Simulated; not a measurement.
# F12As2K2, PBE: a self-consistent calculation at fixed positions

Program: an electronic-structure code (development build), plane waves with its own PAW datasets. The cell is strained, with displaced atoms. It was generated, and needn't be a real material.

## Input

Lengths are in Å, energies in eV and positions fractional. Keys for the starting density, mixing and convergence are left out.

```yaml
crystal:
  lattice:
    - [3.676329, 6.409495, -0.156626]
    - [-3.72905, 2.107611, 2.23987]
    - [3.792632, -2.322298, 4.765586]
  atoms:
    - { symbol: F, position: [0.13703, 0.260649, 0.101438] }
    - { symbol: F, position: [0.657361, 0.295799, 0.587297] }
    - { symbol: F, position: [0.316657, 0.283889, 0.65037] }
    - { symbol: F, position: [0.829965, 0.25229, 0.1133] }
    - { symbol: F, position: [0.009562, 0.944691, 0.274806] }
    - { symbol: F, position: [0.499227, 0.934506, 0.748286] }
    - { symbol: F, position: [0.164801, 0.728755, 0.896624] }
    - { symbol: F, position: [0.679256, 0.713575, 0.403593] }
    - { symbol: F, position: [0.301091, 0.731547, 0.419186] }
    - { symbol: F, position: [0.818958, 0.747021, 0.883657] }
    - { symbol: F, position: [0.028115, 0.094291, 0.748275] }
    - { symbol: F, position: [0.483159, 0.094133, 0.220984] }
    - { symbol: As, position: [0.993293, 0.997286, 0.979216] }
    - { symbol: As, position: [0.506756, 0.002159, 0.499194] }
    - { symbol: K, position: [0.979844, 0.496848, 0.511702] }
    - { symbol: K, position: [0.493887, 0.531791, 0.99089] }
kpoints:
  mp_grid: { grid: [3, 4, 3], shift: [0.5, 0.5, 0.5] }
magnetization:
  spin_polarized: false
scf:
  occupations: { method: fermi_dirac }
  lower_state_search: "off"
hamiltonian:
  pseudopotentials: { kind: paw }
  xc: pbe
basis:
  ecutwfc: 420
```

## Result

- Free energy: -22490.2675 eV per cell, -1405.6417 eV per atom (its zero depends on the PAW datasets)
- Energy extrapolated to zero smearing: -22490.2675 eV per cell
- Valence electrons: 132
- k-points at the start of the run: 18
- Spin: not polarised

Electrons near each atom are the smooth valence density's integral over a sphere (radii in Å: F 0.96, As 1.40, K 1.40). The spheres may overlap, only waves up to 11 Å⁻¹ are summed, and the values aren't ionic charges.

| Atom | Electrons |
|---|---|
| F 1 | 6.83 |
| F 2 | 6.73 |
| F 3 | 6.63 |
| F 4 | 6.72 |
| F 5 | 6.66 |
| F 6 | 6.74 |
| F 7 | 6.71 |
| F 8 | 6.65 |
| F 9 | 6.61 |
| F 10 | 6.75 |
| F 11 | 6.77 |
| F 12 | 6.61 |
| As 13 | 16.83 |
| As 14 | 15.33 |
| K 15 | 7.85 |
| K 16 | 7.83 |

Long-wave Fourier components of the smooth valence density, as its integral over the cell times exp(-iG·r), in electrons:

| h k l | d, Å | Re | Im |
|---|---|---|---|
| 1 0 0 | 7.384 | 2.40 | -0.38 |
| 0 0 1 | 6.279 | -0.32 | 4.66 |
| 1 0 -1 | 4.882 | 24.5 | -0.75 |
| 1 0 1 | 4.690 | 29.5 | -2.03 |
| 0 1 0 | 4.659 | 26.1 | -1.02 |
| 0 1 -1 | 4.334 | 4.42 | -0.50 |
| 1 -1 0 | 3.986 | 2.15 | -0.01 |
| 1 1 0 | 3.895 | 1.07 | -2.79 |
| 1 1 -1 | 3.744 | 31.4 | 3.27 |
| 1 -1 1 | 3.731 | 32.3 | 8.28 |
| 2 0 0 | 3.692 | 30.8 | -3.10 |
| 0 1 1 | 3.340 | 1.20 | -1.65 |
| 2 0 -1 | 3.240 | 2.71 | 1.69 |
| 0 0 2 | 3.140 | 18.5 | 1.64 |

This state isn't known to be the ground state.
